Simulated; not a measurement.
# LiNiGa6, PBE: a self-consistent calculation at fixed positions

Program: an electronic-structure code (development build), plane waves with its own PAW datasets. The cell is a known structure type with other elements put in, at an estimated volume. It was generated, and needn't be a real material.

## Input

Lengths are in Å, energies in eV and positions fractional. Keys for the starting density, mixing and convergence are left out.

```yaml
crystal:
  lattice:
    - [2.885717, 4.998209, 0.0]
    - [-2.885717, 4.998209, 0.0]
    - [-2.885717, 1.666066, 5.179089]
  atoms:
    - { symbol: Li, position: [0.5, 0.0, 0.5] }
    - { symbol: Ni, position: [0.0, 0.0, 0.0] }
    - { symbol: Ga, position: [0.238, 0.1248, 0.7609] }
    - { symbol: Ga, position: [0.6372, 0.4771, 0.7609] }
    - { symbol: Ga, position: [0.8857, 0.8763, 0.7609] }
    - { symbol: Ga, position: [0.762, 0.8752, 0.2391] }
    - { symbol: Ga, position: [0.3628, 0.5229, 0.2391] }
    - { symbol: Ga, position: [0.1143, 0.1237, 0.2391] }
kpoints:
  mp_grid: { grid: [4, 4, 4], shift: [0.0, 0.0, 0.5] }
magnetization:
  spin_polarized: false
scf:
  occupations: { method: fermi_dirac }
  lower_state_search: "off"
hamiltonian:
  pseudopotentials: { kind: paw }
  xc: pbe
basis:
  ecutwfc: 420
```

## Result

- Free energy: -28740.0161 eV per cell, -3592.5020 eV per atom (its zero depends on the PAW datasets)
- Energy extrapolated to zero smearing: -28739.9515 eV per cell
- Valence electrons: 99
- k-points at the start of the run: 12
- Spin: not polarised

Electrons near each atom are the smooth valence density's integral over a sphere (radii in Å: Li 1.40, Ni 1.38, Ga 1.40). The spheres may overlap, only waves up to 11 Å⁻¹ are summed, and the values aren't ionic charges.

| Atom | Electrons |
|---|---|
| Li 1 | 3.61 |
| Ni 2 | 18.99 |
| Ga 3 | 12.03 |
| Ga 4 | 12.03 |
| Ga 5 | 12.03 |
| Ga 6 | 12.03 |
| Ga 7 | 12.03 |
| Ga 8 | 12.03 |

Long-wave Fourier components of the smooth valence density, as its integral over the cell times exp(-iG·r), in electrons:

| h k l | d, Å | Re | Im |
|---|---|---|---|
| 0 0 1 | 5.179 | 18.3 | 0.00 |
| 0 1 1 | 4.758 | 17.5 | 0.00 |
| 1 0 0 | 4.758 | 17.5 | 0.00 |
| 1 1 0 | 4.758 | 17.5 | 0.00 |
| 1 1 1 | 4.203 | 27.0 | 0.00 |
| 0 1 0 | 4.203 | 27.0 | 0.00 |
| 1 0 -1 | 4.203 | 27.0 | 0.00 |
| 0 1 2 | 3.067 | 8.37 | 0.00 |
| 1 0 1 | 3.067 | 8.37 | 0.00 |
| 1 1 -1 | 3.067 | 8.37 | 0.00 |
| 1 2 1 | 2.886 | -9.41 | 0.00 |
| 1 -1 -1 | 2.886 | -9.41 | 0.00 |
| 2 1 0 | 2.886 | -9.41 | 0.00 |
| 0 1 -1 | 2.639 | 9.07 | 0.00 |

This state isn't known to be the ground state.
